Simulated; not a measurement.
# As4Os2, r2SCAN: a self-consistent calculation at fixed positions

Program: an electronic-structure code (development build), plane waves with its own PAW datasets. The cell is a known structure type with other elements put in, then strained and with its atoms displaced. It was generated, and needn't be a real material.

## Input

Lengths are in Å, energies in eV and positions fractional. Keys for the starting density, mixing and convergence are left out.

```yaml
crystal:
  lattice:
    - [5.588322, -0.000646, 0.001742]
    - [-0.000646, 5.58422, -0.002077]
    - [0.001232, -0.001469, 3.952672]
  atoms:
    - { symbol: As, position: [0.307847, 0.306048, 0.007639] }
    - { symbol: As, position: [0.185904, 0.81214, 0.486936] }
    - { symbol: As, position: [0.676034, 0.684679, 0.001656] }
    - { symbol: As, position: [0.814102, 0.195779, 0.503571] }
    - { symbol: Os, position: [0.99738, 0.002305, 0.009776] }
    - { symbol: Os, position: [0.507075, 0.49815, 0.509697] }
kpoints:
  mp_grid: { grid: [3, 3, 5], shift: [0.5, 0.5, 0.0] }
magnetization:
  spin_polarized: false
scf:
  occupations: { method: cold, width: 0.0693 }
  lower_state_search: "off"
hamiltonian:
  pseudopotentials: { kind: paw }
  xc: r2scan
basis:
  ecutwfc: 500
```

## Result

- Free energy: -42252.3694 eV per cell, -7042.0616 eV per atom (its zero depends on the PAW datasets)
- Energy extrapolated to zero smearing: -42252.3697 eV per cell
- Valence electrons: 92
- k-points at the start of the run: 23
- Spin: not polarised

Electrons near each atom are the smooth valence density's integral over a sphere (radii in Å: As 1.40, Os 1.40). The spheres may overlap, only waves up to 11 Å⁻¹ are summed, and the values aren't ionic charges.

| Atom | Electrons |
|---|---|
| As 1 | 14.13 |
| As 2 | 14.12 |
| As 3 | 14.19 |
| As 4 | 14.19 |
| Os 5 | 15.11 |
| Os 6 | 15.14 |

Long-wave Fourier components of the smooth valence density, as the integral over the cell of the density times exp(-iG·r), in electrons:

| h k l | d, Å | Re | Im |
|---|---|---|---|
| 1 0 0 | 5.588 | -0.25 | 0.30 |
| 0 1 0 | 5.584 | -0.38 | -0.87 |
| 0 0 1 | 3.953 | 0.02 | -1.37 |
| 1 -1 0 | 3.950 | 29.4 | -0.22 |
| 1 1 0 | 3.950 | 29.9 | -2.23 |
| 1 0 1 | 3.228 | 1.55 | -1.97 |
| 0 1 -1 | 3.227 | 3.65 | 1.21 |
| 1 0 -1 | 3.226 | 4.32 | 0.49 |
| 0 1 1 | 3.225 | 4.91 | -1.28 |
| 1 -1 1 | 2.796 | 31.9 | 1.28 |
| 2 0 0 | 2.794 | -9.29 | -1.82 |
| 1 1 -1 | 2.794 | -32.4 | -0.13 |
| 1 1 1 | 2.794 | -31.9 | -0.50 |
| 1 -1 -1 | 2.793 | 33.2 | 1.65 |

This state isn't known to be the ground state.
